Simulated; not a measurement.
# Sn2P2O6H2, PBE: a self-consistent calculation at fixed positions

Program: an electronic-structure code (development build), plane waves with its own PAW datasets. The cell is disordered. It was generated, and needn't be a real material.

## Input

Lengths are in Å, energies in eV and positions fractional. Keys for the starting density, mixing and convergence are left out.

```yaml
crystal:
  lattice:
    - [5.631416, 0.455355, 0.432395]
    - [-0.399763, 6.591777, 0.676845]
    - [-0.529009, -0.398309, 5.178073]
  atoms:
    - { symbol: Sn, position: [0.505076, 0.792321, 0.652966] }
    - { symbol: Sn, position: [0.490934, 0.474512, 0.160024] }
    - { symbol: P, position: [0.960252, 0.04022, 0.55017] }
    - { symbol: P, position: [0.992379, 0.773003, 0.000235] }
    - { symbol: O, position: [0.949458, 0.397938, 0.911529] }
    - { symbol: O, position: [0.157279, 0.451831, 0.551421] }
    - { symbol: O, position: [0.61511, 0.077475, 0.026969] }
    - { symbol: O, position: [0.549112, 0.204433, 0.57183] }
    - { symbol: O, position: [0.263145, 0.195625, 0.851763] }
    - { symbol: O, position: [0.28634, 0.999594, 0.227224] }
    - { symbol: H, position: [0.828119, 0.369854, 0.559429] }
    - { symbol: H, position: [0.017533, 0.713374, 0.434682] }
kpoints:
  mp_grid: { grid: [3, 3, 4], shift: [0.5, 0.0, 0.5] }
magnetization:
  spin_polarized: false
scf:
  occupations: { method: fermi_dirac }
  lower_state_search: "off"
hamiltonian:
  pseudopotentials: { kind: paw }
  xc: pbe
basis:
  ecutwfc: 420
```

## Result

- Free energy: -16968.4825 eV per cell, -1414.0402 eV per atom (its zero depends on the PAW datasets)
- Energy extrapolated to zero smearing: -16968.3143 eV per cell
- Valence electrons: 76
- k-points at the start of the run: 18
- Spin: not polarised

Electrons near each atom are the smooth valence density's integral over a sphere (radii in Å: Sn 1.40, P 1.39, O 0.95, H 0.66). The spheres may overlap, only waves up to 11 Å⁻¹ are summed, and the values aren't ionic charges.

| Atom | Electrons |
|---|---|
| Sn 1 | 11.83 |
| Sn 2 | 11.77 |
| P 3 | 3.66 |
| P 4 | 3.72 |
| O 5 | 5.21 |
| O 6 | 5.23 |
| O 7 | 5.20 |
| O 8 | 5.24 |
| O 9 | 5.15 |
| O 10 | 5.22 |
| H 11 | 0.38 |
| H 12 | 0.45 |

Long-wave Fourier components of the smooth valence density, as its integral over the cell times exp(-iG·r), in electrons:

| h k l | d, Å | Re | Im |
|---|---|---|---|
| 0 1 0 | 6.633 | -0.94 | -5.67 |
| 1 0 0 | 5.661 | -17.4 | -7.04 |
| 0 0 1 | 5.215 | 2.25 | 5.71 |
| 1 1 0 | 4.368 | -4.60 | -1.88 |
| 1 -1 0 | 4.246 | -1.07 | 2.99 |
| 0 1 1 | 4.165 | -3.20 | -1.54 |
| 0 1 -1 | 4.037 | -1.22 | -8.62 |
| 1 0 -1 | 3.898 | 2.98 | -1.24 |
| 1 0 1 | 3.776 | -0.37 | 5.66 |
| 1 -1 -1 | 3.367 | 14.4 | -0.46 |
| 1 1 -1 | 3.354 | -4.09 | 13.6 |
| 1 1 1 | 3.343 | 5.98 | -12.9 |
| 0 2 0 | 3.316 | 4.78 | 4.94 |
| 1 -1 1 | 3.223 | -8.21 | -14.4 |

This state isn't known to be the ground state.
